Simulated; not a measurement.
# Sc4N4, PBE: a self-consistent calculation at fixed positions

Program: an electronic-structure code (development build), plane waves with its own PAW datasets. The cell is strained, with displaced atoms. It was generated, and needn't be a real material.

## Input

Lengths are in Å, energies in eV and positions fractional. Keys for the starting density, mixing and convergence are left out.

```yaml
crystal:
  lattice:
    - [-2.244707, 2.238584, 4.49832]
    - [2.322948, -2.334344, 4.58532]
    - [2.250954, 2.253591, -0.00438]
  atoms:
    - { symbol: Sc, position: [0.267331, 0.230091, 0.95071] }
    - { symbol: Sc, position: [0.235807, 0.746821, 0.46224] }
    - { symbol: Sc, position: [0.74067, 0.262554, 0.432849] }
    - { symbol: Sc, position: [0.748449, 0.765026, 0.006647] }
    - { symbol: "N", position: [0.979434, 0.006464, 0.96094] }
    - { symbol: "N", position: [0.996026, 0.491339, 0.504452] }
    - { symbol: "N", position: [0.497653, 0.018764, 0.515457] }
    - { symbol: "N", position: [0.49904, 0.527156, 0.014978] }
kpoints:
  mp_grid: { grid: [4, 4, 6], shift: [0.0, 0.5, 0.0] }
magnetization:
  spin_polarized: false
scf:
  occupations: { method: fermi_dirac }
  lower_state_search: "off"
hamiltonian:
  pseudopotentials: { kind: paw }
  xc: pbe
basis:
  ecutwfc: 420
```

## Result

- Free energy: -10093.7237 eV per cell, -1261.7155 eV per atom (its zero depends on the PAW datasets)
- Energy extrapolated to zero smearing: -10093.7223 eV per cell
- Valence electrons: 64
- k-points at the start of the run: 48
- Spin: not polarised

Electrons near each atom are the smooth valence density's integral over a sphere (radii in Å: Sc 1.40, N 1.02). The spheres may overlap, only waves up to 11 Å⁻¹ are summed, and the values aren't ionic charges.

| Atom | Electrons |
|---|---|
| Sc 1 | 10.01 |
| Sc 2 | 9.89 |
| Sc 3 | 10.00 |
| Sc 4 | 9.95 |
| N 5 | 4.90 |
| N 6 | 4.85 |
| N 7 | 4.95 |
| N 8 | 4.90 |

Long-wave Fourier components of the smooth valence density, as the integral over the cell of the density times exp(-iG·r), in electrons:

| h k l | d, Å | Re | Im |
|---|---|---|---|
| 0 1 0 | 5.333 | 1.08 | -0.15 |
| 1 0 0 | 5.199 | -0.79 | 0.68 |
| 1 1 0 | 4.541 | -0.06 | 1.08 |
| 1 -1 0 | 3.231 | -0.21 | -1.35 |
| 0 0 1 | 3.185 | 0.34 | -1.53 |
| 1 2 0 | 2.770 | -3.03 | 2.47 |
| 0 1 -1 | 2.738 | 0.64 | -0.83 |
| 0 1 1 | 2.732 | 2.88 | 2.69 |
| 1 0 -1 | 2.717 | -3.89 | 0.29 |
| 1 0 1 | 2.715 | 1.98 | 1.68 |
| 2 1 0 | 2.713 | 1.02 | 0.73 |
| 0 2 0 | 2.667 | -10.2 | -1.40 |
| 1 1 -1 | 2.611 | -9.30 | 4.62 |
| 1 1 1 | 2.604 | -9.27 | -5.44 |

This state isn't known to be the ground state.
